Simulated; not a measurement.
# B2N3Ce3Ni2, PBE: a self-consistent calculation at fixed positions

Program: an electronic-structure code (development build), plane waves with its own PAW datasets. The cell is disordered. It was generated, and needn't be a real material.

## Input

Lengths are in Å, energies in eV and positions fractional. Keys for the starting density, mixing and convergence are left out.

```yaml
crystal:
  lattice:
    - [4.681167, 1.096984, 0.565313]
    - [-1.340248, 5.614661, -0.431623]
    - [-0.695062, -0.444381, 5.196115]
  atoms:
    - { symbol: B, position: [0.44067, 0.454648, 0.368885] }
    - { symbol: B, position: [0.187841, 0.287654, 0.110606] }
    - { symbol: "N", position: [0.798752, 0.319608, 0.772218] }
    - { symbol: "N", position: [0.719874, 0.551494, 0.207074] }
    - { symbol: Ce, position: [0.660688, 0.106268, 0.12472] }
    - { symbol: Ce, position: [0.119219, 0.794562, 0.367451] }
    - { symbol: "N", position: [0.22271, 0.993409, 0.890675] }
    - { symbol: Ce, position: [0.399657, 0.574785, 0.843999] }
    - { symbol: Ni, position: [0.041573, 0.336722, 0.476917] }
    - { symbol: Ni, position: [0.48726, 0.116085, 0.622444] }
kpoints:
  mp_grid: { grid: [4, 3, 4], shift: [0.5, 0.5, 0.0] }
magnetization:
  spin_polarized: false
scf:
  occupations: { method: fermi_dirac }
  lower_state_search: "off"
hamiltonian:
  pseudopotentials: { kind: paw }
  xc: pbe
basis:
  ecutwfc: 420
```

## Result

- Free energy: -32869.0338 eV per cell, -3286.9034 eV per atom (its zero depends on the PAW datasets)
- Energy extrapolated to zero smearing: -32868.7975 eV per cell
- Valence electrons: 93
- k-points at the start of the run: 24
- Spin: not polarised

Electrons near each atom are the smooth valence density's integral over a sphere (radii in Å: B 1.15, N 1.02, Ce 1.40, Ni 1.38). The spheres may overlap, only waves up to 11 Å⁻¹ are summed, and the values aren't ionic charges.

| Atom | Electrons |
|---|---|
| B 1 | 2.98 |
| B 2 | 2.75 |
| N 3 | 4.68 |
| N 4 | 4.71 |
| Ce 5 | 9.62 |
| Ce 6 | 9.50 |
| N 7 | 4.65 |
| Ce 8 | 9.59 |
| Ni 9 | 18.00 |
| Ni 10 | 17.91 |

Long-wave Fourier components of the smooth valence density, as its integral over the cell times exp(-iG·r), in electrons:

| h k l | d, Å | Re | Im |
|---|---|---|---|
| 0 1 0 | 5.742 | 0.62 | -23.7 |
| 0 0 1 | 5.217 | -17.3 | 3.47 |
| 1 0 0 | 4.838 | -5.44 | -7.60 |
| 0 1 -1 | 4.128 | -6.12 | 8.33 |
| 1 -1 0 | 3.731 | -18.5 | -0.87 |
| 1 1 0 | 3.670 | -7.59 | -0.47 |
| 0 1 1 | 3.641 | 8.98 | 19.0 |
| 1 0 -1 | 3.608 | -14.0 | 21.1 |
| 1 0 1 | 3.490 | -4.50 | -7.27 |
| 1 1 -1 | 3.163 | 18.0 | 2.95 |
| 1 -1 1 | 3.118 | 13.9 | -8.49 |
| 1 -1 -1 | 2.958 | 6.29 | 3.10 |
| 0 2 0 | 2.871 | -0.90 | -4.74 |
| 1 1 1 | 2.863 | 15.2 | -1.22 |

This state isn't known to be the ground state.
